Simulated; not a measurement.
# Tm2As4Cu2, a composed functional: a self-consistent calculation at fixed positions

Program: an electronic-structure code (development build), plane waves with its own PAW datasets. The cell matches entry 8100828 of the Crystallography Open Database, at 0.976 times its volume per atom.

## Input

Lengths are in Å, energies in eV and positions fractional. Keys for the starting density, mixing and convergence are left out.

```yaml
crystal:
  lattice:
    - [3.82322128, 0.0, 0.0]
    - [0.0, 3.82322128, 0.0]
    - [0.0, 0.0, 9.69991119]
  atoms:
    - { symbol: Tm, position: [0.25, 0.25, 0.23632] }
    - { symbol: Tm, position: [0.75, 0.75, 0.76368] }
    - { symbol: As, position: [0.75, 0.25, 0.0] }
    - { symbol: As, position: [0.25, 0.75, 0.0] }
    - { symbol: As, position: [0.75, 0.75, 0.33565] }
    - { symbol: As, position: [0.25, 0.25, 0.66435] }
    - { symbol: Cu, position: [0.75, 0.25, 0.5] }
    - { symbol: Cu, position: [0.25, 0.75, 0.5] }
kpoints:
  mp_grid: { grid: [5, 5, 2], shift: [0.0, 0.0, 0.0] }
magnetization:
  spin_polarized: false
scf:
  occupations: { method: gaussian, width: 0.0131 }
  lower_state_search: "off"
hamiltonian:
  pseudopotentials: { kind: paw }
  xc: { exchange: rpw86, correlation: pbe }
basis:
  ecutwfc: 420
```

## Result

- Free energy: -58824.7953 eV per cell, -7353.0994 eV per atom (its zero depends on the PAW datasets)
- Energy extrapolated to zero smearing: -58824.7941 eV per cell
- Valence electrons: 144
- k-points at the start of the run: 12
- Spin: not polarised

Electrons near each atom are the smooth valence density's integral over a sphere (radii in Å: Tm 1.40, As 1.40, Cu 1.40). The spheres may overlap, only waves up to 11 Å⁻¹ are summed, and the values aren't ionic charges.

| Atom | Electrons |
|---|---|
| Tm 1 | 21.03 |
| Tm 2 | 21.03 |
| As 3 | 14.14 |
| As 4 | 14.14 |
| As 5 | 14.34 |
| As 6 | 14.34 |
| Cu 7 | 18.81 |
| Cu 8 | 18.81 |

Long-wave Fourier components of the smooth valence density, as its integral over the cell times exp(-iG·r), in electrons:

| h k l | d, Å | Re | Im |
|---|---|---|---|
| 0 0 1 | 9.700 | -19.2 | 0.00 |
| 0 0 2 | 4.850 | 8.91 | 0.00 |
| 0 1 1 | 3.557 | -15.1 | 0.00 |
| 0 1 -1 | 3.557 | 15.1 | 0.00 |
| 1 0 1 | 3.557 | -15.1 | 0.00 |
| 1 0 -1 | 3.557 | 15.1 | 0.00 |
| 0 0 3 | 3.233 | 3.62 | 0.00 |
| 0 1 2 | 3.002 | -23.2 | 0.00 |
| 0 1 -2 | 3.002 | 23.2 | 0.00 |
| 1 0 2 | 3.002 | -23.2 | 0.00 |
| 1 0 -2 | 3.002 | 23.2 | 0.00 |
| 1 1 0 | 2.703 | -1.76 | 0.00 |
| 1 -1 0 | 2.703 | 1.76 | 0.00 |
| 1 1 1 | 2.604 | -2.06 | 0.00 |

This state isn't known to be the ground state.
